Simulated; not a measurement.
# Ni4Si2O8, PBE +U: a self-consistent calculation at fixed positions

Program: an electronic-structure code (development build), plane waves with its own PAW datasets. The cell matches entry 9005829 of the Crystallography Open Database, at 1.046 times its volume per atom.

## Input

Lengths are in Å, energies in eV and positions fractional. Keys for the starting density, mixing and convergence are left out.

```yaml
crystal:
  lattice:
    - [0.0, 4.10546732, 4.10546732]
    - [4.10546732, 0.0, 4.10546732]
    - [4.10546732, 4.10546732, 0.0]
  atoms:
    - { symbol: Ni, position: [0.625, 0.625, 0.625] }
    - { symbol: Ni, position: [0.125, 0.625, 0.625] }
    - { symbol: Ni, position: [0.625, 0.625, 0.125] }
    - { symbol: Ni, position: [0.625, 0.125, 0.625] }
    - { symbol: Si, position: [0.0, 0.0, 0.0] }
    - { symbol: Si, position: [0.25, 0.25, 0.25] }
    - { symbol: O, position: [0.368, 0.368, 0.368] }
    - { symbol: O, position: [0.354, 0.882, 0.882] }
    - { symbol: O, position: [0.368, 0.368, 0.896] }
    - { symbol: O, position: [0.882, 0.354, 0.882] }
    - { symbol: O, position: [0.896, 0.368, 0.368] }
    - { symbol: O, position: [0.882, 0.882, 0.882] }
    - { symbol: O, position: [0.368, 0.896, 0.368] }
    - { symbol: O, position: [0.882, 0.882, 0.354] }
kpoints:
  mp_grid: { grid: [4, 4, 4], shift: [0.0, 0.0, 0.0] }
magnetization:
  spin_polarized: true
scf:
  occupations: { method: methfessel_paxton, width: 0.0686 }
hamiltonian:
  pseudopotentials: { kind: paw }
  xc: pbe
  hubbard: { projectors: atomic, sites: [{ species: Ni, l: d, u_eff: 4.7 }] }
basis:
  ecutwfc: 420
```

## Result

- Free energy: -29167.3543 eV per cell, -2083.3824 eV per atom (its zero depends on the PAW datasets)
- Energy extrapolated to zero smearing: -29167.3543 eV per cell
- Valence electrons: 128
- k-points at the start of the run: 8
- Spin: collinear
- Total spin moment of the cell: about 8.0 μB

Electrons near each atom are the smooth valence density's integral over a sphere (radii in Å: Ni 1.38, Si 1.40, O 0.95). The spheres may overlap, only waves up to 11 Å⁻¹ are summed, and the values aren't ionic charges. The spin moments are the program's own, from other spheres that don't overlap.

| Atom | Electrons | Spin moment, μB |
|---|---|---|
| Ni 1 | 17.45 | 1.68 |
| Ni 2 | 17.45 | 1.68 |
| Ni 3 | 17.45 | 1.68 |
| Ni 4 | 17.45 | 1.68 |
| Si 5 | 6.39 | 0.01 |
| Si 6 | 6.39 | 0.01 |
| O 7 | 5.80 | 0.11 |
| O 8 | 5.80 | 0.11 |
| O 9 | 5.80 | 0.11 |
| O 10 | 5.80 | 0.11 |
| O 11 | 5.80 | 0.11 |
| O 12 | 5.80 | 0.11 |
| O 13 | 5.80 | 0.11 |
| O 14 | 5.80 | 0.11 |

Long-wave Fourier components of the smooth valence density, as its integral over the cell times exp(-iG·r), in electrons:

| h k l | d, Å | Re | Im |
|---|---|---|---|
| 0 0 1 | 4.741 | -18.0 | 18.0 |
| 0 1 0 | 4.741 | -18.0 | 18.0 |
| 1 0 0 | 4.741 | -18.0 | 18.0 |
| 1 1 1 | 4.741 | -18.0 | -18.0 |
| 0 1 -1 | 2.903 | 1.80 | 0.00 |
| 1 0 -1 | 2.903 | 1.80 | 0.00 |
| 1 1 2 | 2.903 | 1.80 | 0.00 |
| 1 2 1 | 2.903 | 1.80 | 0.00 |
| 1 -1 0 | 2.903 | 1.80 | 0.00 |
| 2 1 1 | 2.903 | 1.80 | 0.00 |
| 0 1 2 | 2.476 | 18.2 | 18.2 |
| 0 2 1 | 2.476 | 18.2 | 18.2 |
| 1 0 2 | 2.476 | 18.2 | 18.2 |
| 1 1 -1 | 2.476 | 18.2 | -18.2 |

This state isn't known to be the ground state.
